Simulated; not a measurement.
# TaTe, PBE: a self-consistent calculation at fixed positions

Program: an electronic-structure code (development build), plane waves with its own PAW datasets. The system is an isolated atom, molecule or cluster in a periodic box.

## Input

Lengths are in Å, energies in eV and positions fractional. Keys for the starting density, mixing and convergence are left out.

```yaml
crystal:
  lattice:
    - [13.241815, 0.0, 0.0]
    - [0.0, 13.046234, 0.0]
    - [0.0, 0.0, 13.675479]
  atoms:
    - { symbol: Ta, position: [0.597244193, 0.585435954, 0.379796024], spin: 3.0 }
    - { symbol: Te, position: [0.402755807, 0.414564046, 0.620203976], spin: 2.0 }
kpoints:
  mp_grid: { grid: [1, 1, 1], shift: [0.0, 0.0, 0.0] }
magnetization:
  spin_polarized: true
scf:
  occupations: { method: fermi_dirac, width: 0.0303 }
hamiltonian:
  pseudopotentials: { kind: paw }
  xc: pbe
basis:
  ecutwfc: 420
```

## Result

- Free energy: -16901.9016 eV per cell, -8450.9508 eV per atom (its zero depends on the PAW datasets)
- Energy extrapolated to zero smearing: -16901.8921 eV per cell
- Valence electrons: 29
- k-points at the start of the run: 1
- Spin: collinear
- Total spin moment of the cell: about 5.0 μB

Electrons near each atom are the smooth valence density's integral over a sphere (radii in Å: Ta 1.40, Te 1.40). The spheres may overlap, only waves up to 11 Å⁻¹ are summed, and the values aren't ionic charges. The spin moments are the program's own, from other spheres that don't overlap.

| Atom | Electrons | Spin moment, μB |
|---|---|---|
| Ta 1 | 10.71 | 3.08 |
| Te 2 | 13.85 | 1.60 |

Long-wave Fourier components of the smooth valence density, as its integral over the cell times exp(-iG·r), in electrons:

| h k l | d, Å | Re | Im |
|---|---|---|---|
| 0 0 1 | 13.675 | -20.3 | 2.27 |
| 1 0 0 | 13.242 | -22.9 | -1.91 |
| 0 1 0 | 13.046 | -24.0 | -1.71 |
| 1 0 1 | 9.513 | 26.6 | -0.47 |
| 1 0 -1 | 9.513 | 5.51 | 3.28 |
| 0 1 1 | 9.440 | 26.2 | -0.71 |
| 0 1 -1 | 9.440 | 7.43 | 3.21 |
| 1 1 0 | 9.293 | 11.0 | 2.98 |
| 1 -1 0 | 9.293 | 26.8 | 0.25 |
| 1 1 1 | 7.686 | -23.8 | -1.20 |
| 1 1 -1 | 7.686 | 8.40 | -3.16 |
| 1 -1 1 | 7.686 | -20.2 | 2.07 |
| 1 -1 -1 | 7.686 | -17.5 | -2.45 |
| 0 0 2 | 6.838 | 1.55 | -3.18 |

This state isn't known to be the ground state.
